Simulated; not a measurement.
# NpO2, r2SCAN +U: a self-consistent calculation at fixed positions

Program: an electronic-structure code (development build), plane waves with its own PAW datasets. The cell is a known structure type with other elements put in, at an estimated volume. It was generated, and needn't be a real material.

## Input

Lengths are in Å, energies in eV and positions fractional. Keys for the starting density, mixing and convergence are left out.

```yaml
crystal:
  lattice:
    - [0.0, 2.76508559, 2.76508559]
    - [2.76508559, 0.0, 2.76508559]
    - [2.76508559, 2.76508559, 0.0]
  atoms:
    - { symbol: Np, position: [0.0, 0.0, 0.0], spin: 3.0 }
    - { symbol: O, position: [0.25, 0.25, 0.25] }
    - { symbol: O, position: [0.75, 0.75, 0.75] }
kpoints:
  mp_grid: { grid: [6, 6, 6], shift: [0.0, 0.0, 0.0] }
magnetization:
  spin_polarized: true
scf:
  occupations: { method: fermi_dirac, width: 0.0407 }
hamiltonian:
  pseudopotentials: { kind: paw }
  xc: r2scan
  hubbard:
    projectors: all-electron-ortho-atomic
    sites: [{ species: Np, l: f, u_eff: 5.49 }]
basis:
  ecutwfc: 500
```

## Result

- Free energy: -15713.4083 eV per cell, -5237.8028 eV per atom (its zero depends on the PAW datasets)
- Energy extrapolated to zero smearing: -15713.4083 eV per cell
- Valence electrons: 27
- k-points at the start of the run: 112 (the crystal's symmetry wasn't imposed)
- Spin: collinear
- Total spin moment of the cell: about 3.0 μB

Electrons near each atom are the smooth valence density's integral over a sphere (radii in Å: Np 1.40, O 0.95). The spheres may overlap, only waves up to 11 Å⁻¹ are summed, and the values aren't ionic charges. The spin moments are the program's own, from other spheres that don't overlap.

| Atom | Electrons | Spin moment, μB |
|---|---|---|
| Np 1 | 11.84 | 2.73 |
| O 2 | 5.76 | -0.02 |
| O 3 | 5.76 | -0.02 |

Eigenvalues of the Hubbard occupation matrices (spin up; spin down):

- Np 1 5f: 0.04 0.04 0.04 0.12 1.00 1.00 1.00; 0.02 0.02 0.02 0.03 0.03 0.03 0.09

Long-wave Fourier components of the smooth valence density, as the integral over the cell of the density times exp(-iG·r), in electrons:

| h k l | d, Å | Re | Im |
|---|---|---|---|
| 0 0 1 | 3.193 | 7.00 | 0.00 |
| 0 1 0 | 3.193 | 7.00 | 0.00 |
| 1 0 0 | 3.193 | 7.00 | 0.00 |
| 1 1 1 | 3.193 | 7.00 | 0.00 |
| 0 1 1 | 2.765 | -3.01 | 0.00 |
| 1 0 1 | 2.765 | -3.01 | 0.00 |
| 1 1 0 | 2.765 | -3.01 | 0.00 |
| 0 1 -1 | 1.955 | 8.58 | 0.00 |
| 1 0 -1 | 1.955 | 8.58 | 0.00 |
| 1 1 2 | 1.955 | 8.58 | 0.00 |
| 1 2 1 | 1.955 | 8.58 | 0.00 |
| 1 -1 0 | 1.955 | 8.58 | 0.00 |
| 2 1 1 | 1.955 | 8.58 | 0.00 |
| 0 1 2 | 1.667 | 1.47 | 0.00 |

This state isn't known to be the ground state. An open f shell has many self-consistent states, and a run often ends in a higher one.
